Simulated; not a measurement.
# F12Ag2Sn2, PBE: a self-consistent calculation at fixed positions

Program: an electronic-structure code (development build), plane waves with its own PAW datasets. The cell is strained, with displaced atoms. It was generated, and needn't be a real material.

## Input

Lengths are in Å, energies in eV and positions fractional. Keys for the starting density, mixing and convergence are left out.

```yaml
crystal:
  lattice:
    - [7.839493, 4.531329, 0.128958]
    - [-2.449084, 4.416157, -0.093251]
    - [0.142611, -2.691506, 4.996899]
  atoms:
    - { symbol: F, position: [0.115364, 0.719442, 0.727209] }
    - { symbol: F, position: [0.625339, 0.226451, 0.731088] }
    - { symbol: F, position: [0.374883, 0.796771, 0.257962] }
    - { symbol: F, position: [0.892634, 0.296844, 0.277857] }
    - { symbol: F, position: [0.291255, 0.163397, 0.723504] }
    - { symbol: F, position: [0.795174, 0.668058, 0.72463] }
    - { symbol: F, position: [0.224935, 0.345662, 0.275924] }
    - { symbol: F, position: [0.71118, 0.863107, 0.304649] }
    - { symbol: F, position: [0.411874, 0.686213, 0.732651] }
    - { symbol: F, position: [0.938283, 0.176825, 0.736572] }
    - { symbol: F, position: [0.085889, 0.822105, 0.272807] }
    - { symbol: F, position: [0.574241, 0.259176, 0.219727] }
    - { symbol: Ag, position: [0.994254, 0.995285, 0.978715] }
    - { symbol: Ag, position: [0.496838, 0.490828, 0.012248] }
    - { symbol: Sn, position: [0.25673, 0.745522, 0.487564] }
    - { symbol: Sn, position: [0.747667, 0.253951, 0.505494] }
kpoints:
  mp_grid: { grid: [2, 4, 4], shift: [0.5, 0.0, 0.0] }
magnetization:
  spin_polarized: false
scf:
  occupations: { method: fermi_dirac }
  lower_state_search: "off"
hamiltonian:
  pseudopotentials: { kind: paw }
  xc: pbe
basis:
  ecutwfc: 420
```

## Result

- Free energy: -36925.4209 eV per cell, -2307.8388 eV per atom (its zero depends on the PAW datasets)
- Energy extrapolated to zero smearing: -36925.2921 eV per cell
- Valence electrons: 150
- k-points at the start of the run: 16
- Spin: not polarised

Electrons near each atom are the smooth valence density's integral over a sphere (radii in Å: F 0.96, Ag 1.40, Sn 1.40). The spheres may overlap, only waves up to 11 Å⁻¹ are summed, and the values aren't ionic charges.

| Atom | Electrons |
|---|---|
| F 1 | 6.71 |
| F 2 | 6.76 |
| F 3 | 6.75 |
| F 4 | 6.69 |
| F 5 | 6.74 |
| F 6 | 6.75 |
| F 7 | 6.78 |
| F 8 | 6.81 |
| F 9 | 6.76 |
| F 10 | 6.73 |
| F 11 | 6.74 |
| F 12 | 6.73 |
| Ag 13 | 18.12 |
| Ag 14 | 18.00 |
| Sn 15 | 13.40 |
| Sn 16 | 13.22 |

Long-wave Fourier components of the smooth valence density, as its integral over the cell times exp(-iG·r), in electrons:

| h k l | d, Å | Re | Im |
|---|---|---|---|
| 1 0 0 | 8.837 | -0.08 | -1.65 |
| 0 0 1 | 4.968 | 0.74 | 0.82 |
| 1 0 -1 | 4.800 | 0.22 | -4.45 |
| 0 1 0 | 4.513 | 2.64 | -1.29 |
| 0 1 -1 | 4.491 | -0.31 | -3.42 |
| 2 0 0 | 4.419 | 3.85 | 3.19 |
| 1 1 -1 | 4.203 | 8.75 | 0.29 |
| 1 -1 0 | 4.160 | 2.90 | -0.31 |
| 1 0 1 | 3.977 | -3.59 | 4.14 |
| 1 1 0 | 3.891 | 54.5 | 4.26 |
| 1 -1 1 | 3.830 | 53.6 | 2.15 |
| 2 0 -1 | 3.729 | 56.9 | -1.26 |
| 2 1 -1 | 3.348 | 2.92 | -0.27 |
| 2 -1 0 | 3.296 | 3.34 | 0.12 |

This state isn't known to be the ground state.
